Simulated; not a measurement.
# Pr8Sb6, PBE: a self-consistent calculation at fixed positions

Program: an electronic-structure code (development build), plane waves with its own PAW datasets. The cell is strained, with displaced atoms. It was generated, and needn't be a real material.

## Input

Lengths are in Å, energies in eV and positions fractional. Keys for the starting density, mixing and convergence are left out.

```yaml
crystal:
  lattice:
    - [-4.649969, 4.71452, 4.548693]
    - [4.691958, -4.596775, 4.472936]
    - [4.41604, 4.362845, -4.430948]
  atoms:
    - { symbol: Pr, position: [0.175909, 0.16388, 0.182631] }
    - { symbol: Pr, position: [0.829222, 0.488432, 0.973846] }
    - { symbol: Pr, position: [0.508639, 0.009162, 0.338809] }
    - { symbol: Pr, position: [0.966985, 0.841301, 0.476099] }
    - { symbol: Pr, position: [0.344413, 0.523369, 0.023934] }
    - { symbol: Pr, position: [0.695189, 0.680426, 0.679562] }
    - { symbol: Pr, position: [0.979712, 0.365022, 0.506849] }
    - { symbol: Pr, position: [0.520225, 0.964367, 0.808848] }
    - { symbol: Sb, position: [0.211828, 0.644996, 0.355695] }
    - { symbol: Sb, position: [0.381122, 0.239364, 0.601947] }
    - { symbol: Sb, position: [0.714698, 0.869281, 0.125067] }
    - { symbol: Sb, position: [0.069619, 0.691862, 0.864709] }
    - { symbol: Sb, position: [0.628984, 0.35367, 0.213324] }
    - { symbol: Sb, position: [0.879157, 0.148076, 0.790767] }
kpoints:
  mp_grid: { grid: [3, 3, 3], shift: [0.5, 0.5, 0.0] }
magnetization:
  spin_polarized: false
scf:
  occupations: { method: fermi_dirac }
  lower_state_search: "off"
hamiltonian:
  pseudopotentials: { kind: paw }
  xc: pbe
basis:
  ecutwfc: 420
```

## Result

- Free energy: -94388.0895 eV per cell, -6742.0064 eV per atom (its zero depends on the PAW datasets)
- Energy extrapolated to zero smearing: -94386.5074 eV per cell
- Valence electrons: 194
- k-points at the start of the run: 14
- Spin: not polarised

Electrons near each atom are the smooth valence density's integral over a sphere (radii in Å: Pr 1.40, Sb 1.40). The spheres may overlap, only waves up to 11 Å⁻¹ are summed, and the values aren't ionic charges.

| Atom | Electrons |
|---|---|
| Pr 1 | 10.54 |
| Pr 2 | 10.79 |
| Pr 3 | 10.62 |
| Pr 4 | 10.53 |
| Pr 5 | 10.57 |
| Pr 6 | 10.63 |
| Pr 7 | 10.61 |
| Pr 8 | 10.64 |
| Sb 9 | 13.38 |
| Sb 10 | 13.36 |
| Sb 11 | 13.46 |
| Sb 12 | 13.55 |
| Sb 13 | 13.35 |
| Sb 14 | 13.43 |

Long-wave Fourier components of the smooth valence density, as its integral over the cell times exp(-iG·r), in electrons:

| h k l | d, Å | Re | Im |
|---|---|---|---|
| 1 -1 0 | 6.595 | -10.7 | -1.17 |
| 1 0 0 | 6.480 | 3.08 | 10.8 |
| 0 1 0 | 6.439 | -3.50 | 2.19 |
| 1 0 -1 | 6.373 | 7.60 | 0.89 |
| 0 1 -1 | 6.311 | -5.53 | 4.54 |
| 0 0 1 | 6.263 | 3.59 | -2.14 |
| 1 -1 -1 | 4.549 | 1.92 | 8.84 |
| 1 -1 1 | 4.533 | -1.77 | 7.63 |
| 1 1 -1 | 4.510 | 2.37 | 3.46 |
| 2 -1 0 | 3.793 | -5.52 | 8.71 |
| 2 -1 -1 | 3.776 | -0.16 | 6.35 |
| 1 -2 0 | 3.768 | 12.3 | 20.2 |
| 2 0 -1 | 3.743 | 9.20 | -25.4 |
| 1 -2 1 | 3.738 | -1.34 | -13.8 |

This state isn't known to be the ground state.
